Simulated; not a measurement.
# O3Ti2S2, r2SCAN +U: a self-consistent calculation at fixed positions

Program: an electronic-structure code (development build), plane waves with its own PAW datasets. The cell is a known structure type with other elements put in, at an estimated volume. It was generated, and needn't be a real material.

## Input

Lengths are in Å, energies in eV and positions fractional. Keys for the starting density, mixing and convergence are left out.

```yaml
crystal:
  lattice:
    - [2.59705056, 1.49940834, 4.13352971]
    - [-2.59705056, 1.49940834, 4.13352971]
    - [0.0, -2.99881669, 4.13352971]
  atoms:
    - { symbol: O, position: [0.0, 0.0, 0.5], spin: 0.0 }
    - { symbol: O, position: [0.5, 0.0, 0.0], spin: 0.0 }
    - { symbol: O, position: [0.0, 0.5, 0.0], spin: 0.0 }
    - { symbol: Ti, position: [0.24013, 0.24013, 0.24013], spin: 1.0 }
    - { symbol: Ti, position: [0.75987, 0.75987, 0.75987], spin: -1.0 }
    - { symbol: S, position: [0.0, 0.0, 0.0], spin: 0.0 }
    - { symbol: S, position: [0.5, 0.5, 0.5], spin: 0.0 }
kpoints:
  mp_grid: { grid: [4, 4, 4], shift: [0.0, 0.0, 0.0] }
magnetization:
  spin_polarized: true
scf:
  occupations: { method: fermi_dirac, width: 0.0195 }
hamiltonian:
  pseudopotentials: { kind: paw }
  xc: r2scan
  hubbard:
    projectors: all-electron-ortho-atomic
    sites:
      - { species: Ti, l: d, u_eff: 4.79 }
      - { species: O, l: p, u_eff: 6.4 }
basis:
  ecutwfc: 500
```

## Result

- Free energy: -8508.6942 eV per cell, -1215.5277 eV per atom (its zero depends on the PAW datasets)
- Energy extrapolated to zero smearing: -8508.6938 eV per cell
- Valence electrons: 54
- k-points at the start of the run: 13
- Spin: collinear
- Total spin moment of the cell: about 0.0 μB

Electrons near each atom are the smooth valence density's integral over a sphere (radii in Å: O 0.95, Ti 1.40, S 1.32). The spheres may overlap, only waves up to 11 Å⁻¹ are summed, and the values aren't ionic charges. The spin moments are the program's own, from other spheres that don't overlap.

| Atom | Electrons | Spin moment, μB |
|---|---|---|
| O 1 | 5.99 | 0.18 |
| O 2 | 5.99 | 0.18 |
| O 3 | 5.99 | 0.18 |
| Ti 4 | 12.32 | -0.47 |
| Ti 5 | 12.32 | -0.47 |
| S 6 | 5.04 | -0.33 |
| S 7 | 4.98 | 1.16 |

Long-wave Fourier components of the smooth valence density, as its integral over the cell times exp(-iG·r), in electrons:

| h k l | d, Å | Re | Im |
|---|---|---|---|
| 0 1 0 | 4.229 | 6.50 | 0.00 |
| 1 0 0 | 4.229 | 6.50 | 0.00 |
| 0 0 1 | 4.229 | 6.50 | 0.00 |
| 1 1 1 | 4.133 | -19.1 | 0.00 |
| 0 1 1 | 3.641 | -14.2 | 0.00 |
| 1 0 1 | 3.641 | -14.2 | 0.00 |
| 1 1 0 | 3.641 | -14.2 | 0.00 |
| 1 -1 0 | 2.597 | 12.4 | 0.00 |
| 0 1 -1 | 2.597 | 12.4 | 0.00 |
| 1 0 -1 | 2.597 | 12.4 | 0.00 |
| 1 2 1 | 2.553 | 11.6 | 0.00 |
| 2 1 1 | 2.553 | 11.6 | 0.00 |
| 1 1 2 | 2.553 | 11.6 | 0.00 |
| 1 -1 1 | 2.213 | -10.4 | 0.00 |

This state isn't known to be the ground state.
